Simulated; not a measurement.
# HfCl6Rb2, a composed functional: a self-consistent calculation at fixed positions

Program: an electronic-structure code (development build), plane waves with its own PAW datasets. The cell is a known structure type with other elements put in, then strained and with its atoms displaced. It was generated, and needn't be a real material.

## Input

Lengths are in Å, energies in eV and positions fractional. Keys for the starting density, mixing and convergence are left out.

```yaml
crystal:
  lattice:
    - [7.262854, 0.014237, 0.050879]
    - [-3.619097, 6.338347, -0.023758]
    - [0.039939, 0.001524, 5.743748]
  atoms:
    - { symbol: Hf, position: [0.000949, 0.012177, 0.025856] }
    - { symbol: Cl, position: [0.138876, 0.851154, 0.190979] }
    - { symbol: Cl, position: [0.127298, 0.302186, 0.197514] }
    - { symbol: Cl, position: [0.672969, 0.834579, 0.203653] }
    - { symbol: Cl, position: [0.859338, 0.19574, 0.817966] }
    - { symbol: Cl, position: [0.37583, 0.233271, 0.809885] }
    - { symbol: Cl, position: [0.888241, 0.705885, 0.740654] }
    - { symbol: Rb, position: [0.313349, 0.678086, 0.645854] }
    - { symbol: Rb, position: [0.614582, 0.305999, 0.300801] }
kpoints:
  mp_grid: { grid: [3, 3, 3], shift: [0.0, 0.5, 0.0] }
magnetization:
  spin_polarized: false
scf:
  occupations: { method: fermi_dirac, width: 0.0571 }
  lower_state_search: "off"
hamiltonian:
  pseudopotentials: { kind: paw }
  xc: { exchange: { rpw86: 0.49, pbe: 0.51 }, correlation: lda }
basis:
  ecutwfc: 420
```

## Result

- Free energy: -29142.2306 eV per cell, -3238.0256 eV per atom (its zero depends on the PAW datasets)
- Energy extrapolated to zero smearing: -29142.2306 eV per cell
- Valence electrons: 86
- k-points at the start of the run: 14
- Spin: not polarised

Electrons near each atom are the smooth valence density's integral over a sphere (radii in Å: Hf 1.40, Cl 1.28, Rb 1.40). The spheres may overlap, only waves up to 11 Å⁻¹ are summed, and the values aren't ionic charges.

| Atom | Electrons |
|---|---|
| Hf 1 | 24.64 |
| Cl 2 | 6.51 |
| Cl 3 | 6.56 |
| Cl 4 | 6.35 |
| Cl 5 | 6.35 |
| Cl 6 | 6.27 |
| Cl 7 | 6.29 |
| Rb 8 | 7.43 |
| Rb 9 | 7.44 |

Long-wave Fourier components of the smooth valence density, as its integral over the cell times exp(-iG·r), in electrons:

| h k l | d, Å | Re | Im |
|---|---|---|---|
| 0 1 0 | 6.345 | 23.2 | -3.69 |
| 1 0 0 | 6.314 | 24.4 | -1.19 |
| 1 -1 0 | 6.293 | 23.5 | -0.20 |
| 0 0 1 | 5.743 | 25.9 | -4.42 |
| 1 0 1 | 4.275 | 26.2 | -0.82 |
| 1 -1 1 | 4.267 | 24.1 | -3.41 |
| 0 1 1 | 4.259 | 22.7 | -12.6 |
| 0 1 -1 | 4.257 | 26.7 | 0.54 |
| 1 0 -1 | 4.223 | 22.7 | 2.40 |
| 1 -1 -1 | 4.217 | 24.4 | 7.33 |
| 1 1 0 | 3.662 | 21.9 | 3.61 |
| 1 -2 0 | 3.649 | 20.1 | 3.80 |
| 2 -1 0 | 3.631 | 19.6 | 4.14 |
| 0 2 0 | 3.173 | -4.58 | 0.67 |

This state isn't known to be the ground state.
